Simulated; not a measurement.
# K2Au2S2, a composed functional: a self-consistent calculation at fixed positions

Program: an electronic-structure code (development build), plane waves with its own PAW datasets. The cell matches entry 1510204 of the Crystallography Open Database, at 1.029 times its volume per atom.

## Input

Lengths are in Å, energies in eV and positions fractional. Keys for the starting density, mixing and convergence are left out.

```yaml
crystal:
  lattice:
    - [3.182076, 3.962451, 0.0]
    - [3.182076, -3.962451, 0.0]
    - [0.0, 0.0, -6.582212]
  atoms:
    - { symbol: K, position: [0.373, 0.627, 0.75] }
    - { symbol: K, position: [0.627, 0.373, 0.25] }
    - { symbol: Au, position: [0.0, 0.0, 0.0] }
    - { symbol: Au, position: [0.0, 0.0, 0.5] }
    - { symbol: S, position: [0.792, 0.208, 0.75] }
    - { symbol: S, position: [0.208, 0.792, 0.25] }
kpoints:
  mp_grid: { grid: [4, 4, 3], shift: [0.5, 0.5, 0.0] }
magnetization:
  spin_polarized: false
scf:
  occupations: { method: gaussian, width: 0.0554 }
  lower_state_search: "off"
hamiltonian:
  pseudopotentials: { kind: paw }
  xc: { exchange: { rpw86: 0.31, pbe: 0.69 }, correlation: vwn5 }
basis:
  ecutwfc: 420
```

## Result

- Free energy: -31516.1834 eV per cell, -5252.6972 eV per atom (its zero depends on the PAW datasets)
- Energy extrapolated to zero smearing: -31516.1834 eV per cell
- Valence electrons: 68
- k-points at the start of the run: 12
- Spin: not polarised

Electrons near each atom are the smooth valence density's integral over a sphere (radii in Å: K 1.40, Au 1.40, S 1.32). The spheres may overlap, only waves up to 11 Å⁻¹ are summed, and the values aren't ionic charges.

| Atom | Electrons |
|---|---|
| K 1 | 7.84 |
| K 2 | 7.84 |
| Au 3 | 17.96 |
| Au 4 | 17.96 |
| S 5 | 5.49 |
| S 6 | 5.49 |

Long-wave Fourier components of the smooth valence density, as its integral over the cell times exp(-iG·r), in electrons:

| h k l | d, Å | Re | Im |
|---|---|---|---|
| 0 1 0 | 4.962 | 24.2 | 0.00 |
| 1 0 0 | 4.962 | 24.2 | 0.00 |
| 1 -1 0 | 3.962 | 21.4 | 0.00 |
| 0 1 1 | 3.962 | -1.47 | 0.00 |
| 0 1 -1 | 3.962 | 1.47 | 0.00 |
| 1 0 1 | 3.962 | 1.47 | 0.00 |
| 1 0 -1 | 3.962 | -1.47 | 0.00 |
| 1 -1 1 | 3.395 | -14.3 | 0.00 |
| 1 -1 -1 | 3.395 | 14.3 | 0.00 |
| 0 0 2 | 3.291 | 8.03 | 0.00 |
| 1 1 0 | 3.182 | 40.7 | 0.00 |
| 0 1 2 | 2.743 | 27.0 | 0.00 |
| 0 1 -2 | 2.743 | 27.0 | 0.00 |
| 1 0 2 | 2.743 | 27.0 | 0.00 |

This state isn't known to be the ground state.
